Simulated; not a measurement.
# NbC3N3, PBE: a self-consistent calculation at fixed positions

Program: an electronic-structure code (development build), plane waves with its own PAW datasets. The system is an isolated atom, molecule or cluster in a periodic box.

## Input

Lengths are in Å, energies in eV and positions fractional. Keys for the starting density, mixing and convergence are left out.

```yaml
crystal:
  lattice:
    - [15.928725, 0.0, 0.0]
    - [0.0, 15.928725, 0.0]
    - [0.0, 0.0, 15.928725]
  atoms:
    - { symbol: Nb, position: [0.5, 0.5, 0.5] }
    - { symbol: C, position: [0.63739398, 0.5, 0.556443757] }
    - { symbol: "N", position: [0.704755576, 0.5, 0.584117033] }
    - { symbol: C, position: [0.43130301, 0.618986677, 0.556443757] }
    - { symbol: "N", position: [0.397622212, 0.677323531, 0.584117033] }
    - { symbol: C, position: [0.43130301, 0.381013323, 0.556443757] }
    - { symbol: "N", position: [0.397622212, 0.322676469, 0.584117033] }
kpoints:
  mp_grid: { grid: [1, 1, 1], shift: [0.0, 0.0, 0.0] }
magnetization:
  spin_polarized: false
scf:
  occupations: { method: fermi_dirac }
  lower_state_search: "off"
hamiltonian:
  pseudopotentials: { kind: paw }
  xc: pbe
basis:
  ecutwfc: 420
```

## Result

- Free energy: -6448.1126 eV per cell, -921.1589 eV per atom (its zero depends on the PAW datasets)
- Energy extrapolated to zero smearing: -6447.9221 eV per cell
- Valence electrons: 40
- k-points at the start of the run: 1
- Spin: not polarised

Electrons near each atom are the smooth valence density's integral over a sphere (radii in Å: Nb 1.40, C 1.06, N 1.02). The spheres may overlap, only waves up to 11 Å⁻¹ are summed, and the values aren't ionic charges.

| Atom | Electrons |
|---|---|
| Nb 1 | 10.87 |
| C 2 | 4.56 |
| N 3 | 5.19 |
| C 4 | 4.56 |
| N 5 | 5.19 |
| C 6 | 4.56 |
| N 7 | 5.19 |

Long-wave Fourier components of the smooth valence density, as its integral over the cell times exp(-iG·r), in electrons:

| h k l | d, Å | Re | Im |
|---|---|---|---|
| 0 0 1 | 15.929 | -36.3 | 12.0 |
| 0 1 0 | 15.929 | -31.3 | 0.00 |
| 1 0 0 | 15.929 | -31.3 | -1.55 |
| 0 1 1 | 11.263 | 28.8 | -8.19 |
| 0 1 -1 | 11.263 | 28.8 | 8.19 |
| 1 0 1 | 11.263 | 29.5 | -6.85 |
| 1 0 -1 | 11.263 | 28.0 | 9.52 |
| 1 1 0 | 11.263 | 24.2 | -2.77 |
| 1 -1 0 | 11.263 | 24.2 | -2.77 |
| 1 1 1 | 9.197 | -21.3 | 7.52 |
| 1 1 -1 | 9.197 | -23.9 | -2.76 |
| 1 -1 1 | 9.197 | -21.3 | 7.52 |
| 1 -1 -1 | 9.197 | -23.9 | -2.76 |
| 0 0 2 | 7.964 | 26.7 | -20.2 |

This state isn't known to be the ground state.
